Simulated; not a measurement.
# Cs4Sb4O8, PBE: a self-consistent calculation at fixed positions

Program: an electronic-structure code (development build), plane waves with its own PAW datasets. The cell is strained, with displaced atoms. It was generated, and needn't be a real material.

## Input

Lengths are in Å, energies in eV and positions fractional. Keys for the starting density, mixing and convergence are left out.

```yaml
crystal:
  lattice:
    - [4.12273, 4.926368, 0.020047]
    - [4.128381, -4.931053, -0.052001]
    - [-2.212067, -0.068528, -9.687793]
  atoms:
    - { symbol: Cs, position: [0.993695, 0.738621, 0.378324] }
    - { symbol: Cs, position: [0.520283, 0.220142, 0.870629] }
    - { symbol: Cs, position: [0.481044, 0.757132, 0.139296] }
    - { symbol: Cs, position: [0.964954, 0.248102, 0.618129] }
    - { symbol: Sb, position: [0.509638, 0.352, 0.379062] }
    - { symbol: Sb, position: [0.965604, 0.776989, 0.874015] }
    - { symbol: Sb, position: [0.044419, 0.198667, 0.138865] }
    - { symbol: Sb, position: [0.548683, 0.695575, 0.628511] }
    - { symbol: O, position: [0.140725, 0.202928, 0.342479] }
    - { symbol: O, position: [0.618279, 0.691803, 0.8523] }
    - { symbol: O, position: [0.531659, 0.630407, 0.417155] }
    - { symbol: O, position: [0.011228, 0.086419, 0.893285] }
    - { symbol: O, position: [0.345214, 0.281795, 0.148394] }
    - { symbol: O, position: [0.859782, 0.746565, 0.618098] }
    - { symbol: O, position: [0.961772, 0.860183, 0.095497] }
    - { symbol: O, position: [0.48121, 0.395729, 0.579244] }
kpoints:
  mp_grid: { grid: [3, 3, 2], shift: [0.0, 0.5, 0.5] }
magnetization:
  spin_polarized: false
scf:
  occupations: { method: fermi_dirac }
  lower_state_search: "off"
hamiltonian:
  pseudopotentials: { kind: paw }
  xc: pbe
basis:
  ecutwfc: 420
```

## Result

- Free energy: -53161.6634 eV per cell, -3322.6040 eV per atom (its zero depends on the PAW datasets)
- Energy extrapolated to zero smearing: -53161.6634 eV per cell
- Valence electrons: 144
- k-points at the start of the run: 9
- Spin: not polarised

Electrons near each atom are the smooth valence density's integral over a sphere (radii in Å: Cs 1.40, Sb 1.40, O 0.95). The spheres may overlap, only waves up to 11 Å⁻¹ are summed, and the values aren't ionic charges.

| Atom | Electrons |
|---|---|
| Cs 1 | 6.73 |
| Cs 2 | 6.70 |
| Cs 3 | 6.70 |
| Cs 4 | 6.70 |
| Sb 5 | 13.71 |
| Sb 6 | 13.19 |
| Sb 7 | 13.43 |
| Sb 8 | 13.62 |
| O 9 | 5.62 |
| O 10 | 5.58 |
| O 11 | 5.90 |
| O 12 | 5.65 |
| O 13 | 5.70 |
| O 14 | 5.64 |
| O 15 | 5.61 |
| O 16 | 5.80 |

Long-wave Fourier components of the smooth valence density, as the integral over the cell of the density times exp(-iG·r), in electrons:

| h k l | d, Å | Re | Im |
|---|---|---|---|
| 0 0 1 | 9.695 | -3.31 | -1.49 |
| 0 1 0 | 6.249 | -6.02 | 4.50 |
| 1 0 0 | 6.222 | -0.27 | 6.20 |
| 1 0 -1 | 5.721 | 45.7 | -4.04 |
| 0 1 -1 | 5.685 | 49.0 | -0.76 |
| 1 -1 0 | 4.928 | 58.3 | -3.15 |
| 0 1 1 | 4.906 | -0.22 | -0.49 |
| 1 0 1 | 4.858 | 5.99 | -6.48 |
| 0 0 2 | 4.848 | 1.44 | 0.18 |
| 1 -1 -1 | 4.419 | -5.21 | 3.12 |
| 1 -1 1 | 4.368 | -1.20 | -3.40 |
| 1 0 -2 | 4.205 | 0.93 | 4.30 |
| 0 1 -2 | 4.168 | -1.21 | 5.28 |
| 1 1 -1 | 4.045 | -3.38 | 5.65 |

This state isn't known to be the ground state.
